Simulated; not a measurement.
# Si2O8Ni4, PBE +U: a self-consistent calculation at fixed positions

Program: an electronic-structure code (development build), plane waves with its own PAW datasets. The cell is a known structure type with other elements put in, at an estimated volume. It was generated, and needn't be a real material.

## Input

Lengths are in Å, energies in eV and positions fractional. Keys for the starting density, mixing and convergence are left out.

```yaml
crystal:
  lattice:
    - [0.0, 4.03577375, 4.03577375]
    - [4.03577375, 0.0, 4.03577375]
    - [4.03577375, 4.03577375, 0.0]
  atoms:
    - { symbol: Si, position: [0.125, 0.125, 0.125] }
    - { symbol: Si, position: [0.875, 0.875, 0.875] }
    - { symbol: O, position: [0.2409, 0.2409, 0.2409] }
    - { symbol: O, position: [0.2227, 0.7591, 0.7591] }
    - { symbol: O, position: [0.2409, 0.2409, 0.7773] }
    - { symbol: O, position: [0.7591, 0.2227, 0.7591] }
    - { symbol: O, position: [0.7773, 0.2409, 0.2409] }
    - { symbol: O, position: [0.7591, 0.7591, 0.7591] }
    - { symbol: O, position: [0.2409, 0.7773, 0.2409] }
    - { symbol: O, position: [0.7591, 0.7591, 0.2227] }
    - { symbol: Ni, position: [0.5, 0.5, 0.5] }
    - { symbol: Ni, position: [0.0, 0.5, 0.5] }
    - { symbol: Ni, position: [0.5, 0.5, 0.0] }
    - { symbol: Ni, position: [0.5, 0.0, 0.5] }
kpoints:
  mp_grid: { grid: [4, 4, 4], shift: [0.0, 0.0, 0.0] }
magnetization:
  spin_polarized: true
scf:
  occupations: { method: fermi_dirac }
hamiltonian:
  pseudopotentials: { kind: paw }
  xc: pbe
  hubbard: { projectors: atomic, sites: [{ species: Ni, l: d, u_eff: 3.32 }] }
basis:
  ecutwfc: 420
```

## Result

- Free energy: -29168.0576 eV per cell, -2083.4327 eV per atom (its zero depends on the PAW datasets)
- Energy extrapolated to zero smearing: -29168.0576 eV per cell
- Valence electrons: 128
- k-points at the start of the run: 36 (the crystal's symmetry wasn't imposed)
- Spin: collinear
- Total spin moment of the cell: about 8.0 μB

Electrons near each atom are the smooth valence density's integral over a sphere (radii in Å: Si 1.40, O 0.95, Ni 1.38). The spheres may overlap, only waves up to 11 Å⁻¹ are summed, and the values aren't ionic charges. The spin moments are the program's own, from other spheres that don't overlap.

| Atom | Electrons | Spin moment, μB |
|---|---|---|
| Si 1 | 7.33 | 0.01 |
| Si 2 | 7.33 | 0.01 |
| O 3 | 5.87 | 0.13 |
| O 4 | 5.87 | 0.13 |
| O 5 | 5.87 | 0.13 |
| O 6 | 5.87 | 0.13 |
| O 7 | 5.87 | 0.13 |
| O 8 | 5.87 | 0.13 |
| O 9 | 5.87 | 0.13 |
| O 10 | 5.87 | 0.13 |
| Ni 11 | 17.51 | 1.64 |
| Ni 12 | 17.51 | 1.64 |
| Ni 13 | 17.51 | 1.64 |
| Ni 14 | 17.51 | 1.64 |

Long-wave Fourier components of the smooth valence density, as its integral over the cell times exp(-iG·r), in electrons:

| h k l | d, Å | Re | Im |
|---|---|---|---|
| 0 0 1 | 4.660 | -24.5 | 0.00 |
| 0 1 0 | 4.660 | -24.5 | 0.00 |
| 1 0 0 | 4.660 | -24.5 | 0.00 |
| 1 1 1 | 4.660 | 24.5 | 0.00 |
| 0 1 -1 | 2.854 | 1.98 | 0.00 |
| 1 0 -1 | 2.854 | 1.98 | 0.00 |
| 1 1 2 | 2.854 | -1.98 | 0.00 |
| 1 2 1 | 2.854 | -1.98 | 0.00 |
| 1 -1 0 | 2.854 | 1.98 | 0.00 |
| 2 1 1 | 2.854 | -1.98 | 0.00 |
| 0 1 2 | 2.434 | -25.6 | 0.00 |
| 0 2 1 | 2.434 | -25.6 | 0.00 |
| 1 0 2 | 2.434 | -25.6 | 0.00 |
| 1 1 -1 | 2.434 | 25.6 | 0.00 |

This state isn't known to be the ground state.
